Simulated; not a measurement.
# V2Si2Gd, PBE +U: a self-consistent calculation at fixed positions

Program: an electronic-structure code (development build), plane waves with its own PAW datasets. The cell is a known structure type with other elements put in, at an estimated volume. It was generated, and needn't be a real material.

## Input

Lengths are in Å, energies in eV and positions fractional. Keys for the starting density, mixing and convergence are left out.

```yaml
crystal:
  lattice:
    - [0.0, 3.9803374, 0.0]
    - [3.9803374, 0.0, 0.0]
    - [1.99016819, 1.99016819, -5.07081949]
  atoms:
    - { symbol: V, position: [0.75, 0.25, 0.5], spin: 2.0 }
    - { symbol: V, position: [0.25, 0.75, 0.5], spin: -2.0 }
    - { symbol: Si, position: [0.368, 0.368, 0.264] }
    - { symbol: Si, position: [0.632, 0.632, 0.736] }
    - { symbol: Gd, position: [0.0, 0.0, 0.0], spin: 7.0 }
kpoints:
  mp_grid: { grid: [5, 5, 4], shift: [0.0, 0.0, 0.0] }
magnetization:
  spin_polarized: true
scf:
  occupations: { method: fermi_dirac, width: 0.0112 }
hamiltonian:
  pseudopotentials: { kind: paw }
  xc: pbe
  hubbard:
    projectors: all-electron-ortho-atomic
    sites:
      - { species: Gd, l: f, u_eff: 4.75 }
      - { species: V, l: d, u_eff: 5.9 }
basis:
  ecutwfc: 420
```

## Result

- Free energy: -16419.3817 eV per cell, -3283.8763 eV per atom (its zero depends on the PAW datasets)
- Energy extrapolated to zero smearing: -16419.3816 eV per cell
- Valence electrons: 52
- k-points at the start of the run: 51 (the crystal's symmetry wasn't imposed)
- Spin: collinear
- Total spin moment of the cell: about 7.3 μB

Electrons near each atom are the smooth valence density's integral over a sphere (radii in Å: V 1.40, Si 1.40, Gd 1.40). The spheres may overlap, only waves up to 11 Å⁻¹ are summed, and the values aren't ionic charges. The spin moments are the program's own, from other spheres that don't overlap.

| Atom | Electrons | Spin moment, μB |
|---|---|---|
| V 1 | 12.74 | 2.33 |
| V 2 | 12.73 | -2.34 |
| Si 3 | 3.95 | -0.01 |
| Si 4 | 3.95 | -0.02 |
| Gd 5 | 15.77 | 7.12 |

Long-wave Fourier components of the smooth valence density, as its integral over the cell times exp(-iG·r), in electrons:

| h k l | d, Å | Re | Im |
|---|---|---|---|
| 0 0 1 | 5.071 | -8.00 | 0.00 |
| 0 1 0 | 3.705 | 9.76 | 0.00 |
| 1 0 0 | 3.705 | 9.77 | 0.00 |
| 0 1 1 | 3.705 | 9.76 | 0.01 |
| 1 0 1 | 3.705 | 9.76 | 0.00 |
| 1 -1 0 | 2.814 | -4.42 | -0.02 |
| 1 1 1 | 2.814 | -4.41 | 0.01 |
| 0 1 -1 | 2.577 | 10.1 | 0.03 |
| 1 0 -1 | 2.577 | 10.1 | -0.03 |
| 0 1 2 | 2.577 | 10.1 | 0.01 |
| 1 0 2 | 2.577 | 10.1 | -0.02 |
| 0 0 2 | 2.535 | 22.2 | 0.00 |
| 1 1 0 | 2.461 | 22.7 | 0.00 |
| 1 -1 1 | 2.461 | 22.6 | -0.01 |

This state isn't known to be the ground state.
